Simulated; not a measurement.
# Ir4Cm2, r2SCAN: a self-consistent calculation at fixed positions

Program: an electronic-structure code (development build), plane waves with its own PAW datasets. The cell is strained, with displaced atoms. It was generated, and needn't be a real material.

## Input

Lengths are in Å, energies in eV and positions fractional. Keys for the starting density, mixing and convergence are left out.

```yaml
crystal:
  lattice:
    - [-0.008568, 3.708004, 3.709666]
    - [3.695595, -0.000738, 3.701836]
    - [3.697446, 3.702025, -0.002589]
  atoms:
    - { symbol: Ir, position: [0.611198, 0.626555, 0.627691] }
    - { symbol: Ir, position: [0.108718, 0.55715, 0.716119] }
    - { symbol: Ir, position: [0.714117, 0.521037, 0.1265] }
    - { symbol: Ir, position: [0.604486, 0.088514, 0.730757] }
    - { symbol: Cm, position: [0.018843, 0.003796, 0.007929] }
    - { symbol: Cm, position: [0.321123, 0.243115, 0.236616] }
kpoints:
  mp_grid: { grid: [4, 4, 4], shift: [0.0, 0.5, 0.5] }
magnetization:
  spin_polarized: false
scf:
  occupations: { method: cold, width: 0.062 }
  lower_state_search: standard
hamiltonian:
  pseudopotentials: { kind: paw }
  xc: r2scan
basis:
  ecutwfc: 500
```

## Result

- Free energy: -80184.0193 eV per cell, -13364.0032 eV per atom (its zero depends on the PAW datasets)
- Energy extrapolated to zero smearing: -80184.0209 eV per cell
- Valence electrons: 104
- k-points at the start of the run: 32
- Spin: not polarised

Electrons near each atom are the smooth valence density's integral over a sphere (radii in Å: Ir 1.40, Cm 1.40). The spheres may overlap, only waves up to 11 Å⁻¹ are summed, and the values aren't ionic charges.

| Atom | Electrons |
|---|---|
| Ir 1 | 16.28 |
| Ir 2 | 16.80 |
| Ir 3 | 16.81 |
| Ir 4 | 16.41 |
| Cm 5 | 15.87 |
| Cm 6 | 15.84 |

Long-wave Fourier components of the smooth valence density, as its integral over the cell times exp(-iG·r), in electrons:

| h k l | d, Å | Re | Im |
|---|---|---|---|
| 1 0 0 | 4.286 | -5.87 | 7.55 |
| 0 0 1 | 4.277 | 9.73 | 12.1 |
| 0 1 0 | 4.274 | -9.53 | -4.56 |
| 1 1 1 | 4.273 | -4.05 | -5.11 |
| 1 1 0 | 3.707 | -7.31 | 0.65 |
| 1 0 1 | 3.705 | 7.14 | 0.67 |
| 0 1 1 | 3.701 | -4.07 | -5.77 |
| 1 0 -1 | 2.623 | 15.7 | 1.39 |
| 2 1 1 | 2.623 | 12.6 | -15.5 |
| 1 -1 0 | 2.621 | 10.1 | -8.22 |
| 0 1 -1 | 2.619 | 17.4 | -4.94 |
| 1 1 2 | 2.616 | 10.5 | -17.0 |
| 1 2 1 | 2.615 | 12.9 | 5.18 |
| 2 1 0 | 2.238 | 20.8 | 10.7 |

This state isn't known to be the ground state.
